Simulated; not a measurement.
# Cd4Pd4Eu4, PBE: a self-consistent calculation at fixed positions

Program: an electronic-structure code (development build), plane waves with its own PAW datasets. The cell is disordered. It was generated, and needn't be a real material.

## Input

Lengths are in Å, energies in eV and positions fractional. Keys for the starting density, mixing and convergence are left out.

```yaml
crystal:
  lattice:
    - [5.408274, -0.505586, 1.443711]
    - [1.583671, 6.702445, -0.790059]
    - [-3.667306, 1.178996, 7.645158]
  atoms:
    - { symbol: Cd, position: [0.273612, 0.937924, 0.322907] }
    - { symbol: Cd, position: [0.304029, 0.135192, 0.056758] }
    - { symbol: Cd, position: [0.758591, 0.944439, 0.030494] }
    - { symbol: Cd, position: [0.672668, 0.380405, 0.076287] }
    - { symbol: Pd, position: [0.993235, 0.303761, 0.362318] }
    - { symbol: Pd, position: [0.883167, 0.196633, 0.834513] }
    - { symbol: Pd, position: [0.936382, 0.664901, 0.245853] }
    - { symbol: Pd, position: [0.837285, 0.479828, 0.626922] }
    - { symbol: Eu, position: [0.345544, 0.149963, 0.694241] }
    - { symbol: Eu, position: [0.169204, 0.608935, 0.943944] }
    - { symbol: Eu, position: [0.30251, 0.618927, 0.56565] }
    - { symbol: Eu, position: [0.809943, 0.963738, 0.507156] }
kpoints:
  mp_grid: { grid: [4, 3, 2], shift: [0.5, 0.5, 0.5] }
magnetization:
  spin_polarized: false
scf:
  occupations: { method: fermi_dirac }
  lower_state_search: "off"
hamiltonian:
  pseudopotentials: { kind: paw }
  xc: pbe
basis:
  ecutwfc: 420
```

## Result

- Free energy: -95950.9983 eV per cell, -7995.9165 eV per atom (its zero depends on the PAW datasets)
- Energy extrapolated to zero smearing: -95949.2101 eV per cell
- Valence electrons: 220
- k-points at the start of the run: 12
- Spin: not polarised

Electrons near each atom are the smooth valence density's integral over a sphere (radii in Å: Cd 1.40, Pd 1.40, Eu 1.40). The spheres may overlap, only waves up to 11 Å⁻¹ are summed, and the values aren't ionic charges.

| Atom | Electrons |
|---|---|
| Cd 1 | 18.83 |
| Cd 2 | 18.81 |
| Cd 3 | 18.75 |
| Cd 4 | 18.80 |
| Pd 5 | 17.18 |
| Pd 6 | 17.28 |
| Pd 7 | 17.25 |
| Pd 8 | 17.17 |
| Eu 9 | 14.75 |
| Eu 10 | 14.69 |
| Eu 11 | 14.76 |
| Eu 12 | 14.73 |

Long-wave Fourier components of the smooth valence density, as its integral over the cell times exp(-iG·r), in electrons:

| h k l | d, Å | Re | Im |
|---|---|---|---|
| 0 0 1 | 8.387 | 10.3 | -12.1 |
| 0 1 0 | 6.887 | 8.90 | -21.3 |
| 1 0 0 | 5.489 | 34.0 | 6.16 |
| 0 1 -1 | 5.451 | -8.91 | -5.83 |
| 0 1 1 | 5.203 | 24.9 | -25.5 |
| 1 0 -1 | 5.053 | -8.61 | 19.2 |
| 1 1 0 | 4.500 | -7.30 | -7.03 |
| 1 1 -1 | 4.315 | 9.57 | 10.1 |
| 1 0 1 | 4.239 | -15.3 | 2.03 |
| 0 0 2 | 4.193 | 22.9 | -15.3 |
| 1 -1 0 | 4.111 | -24.9 | -13.3 |
| 1 -1 -1 | 3.869 | 29.8 | -10.8 |
| 1 1 1 | 3.689 | -7.77 | 29.4 |
| 1 0 -2 | 3.687 | -30.5 | -18.3 |

This state isn't known to be the ground state.
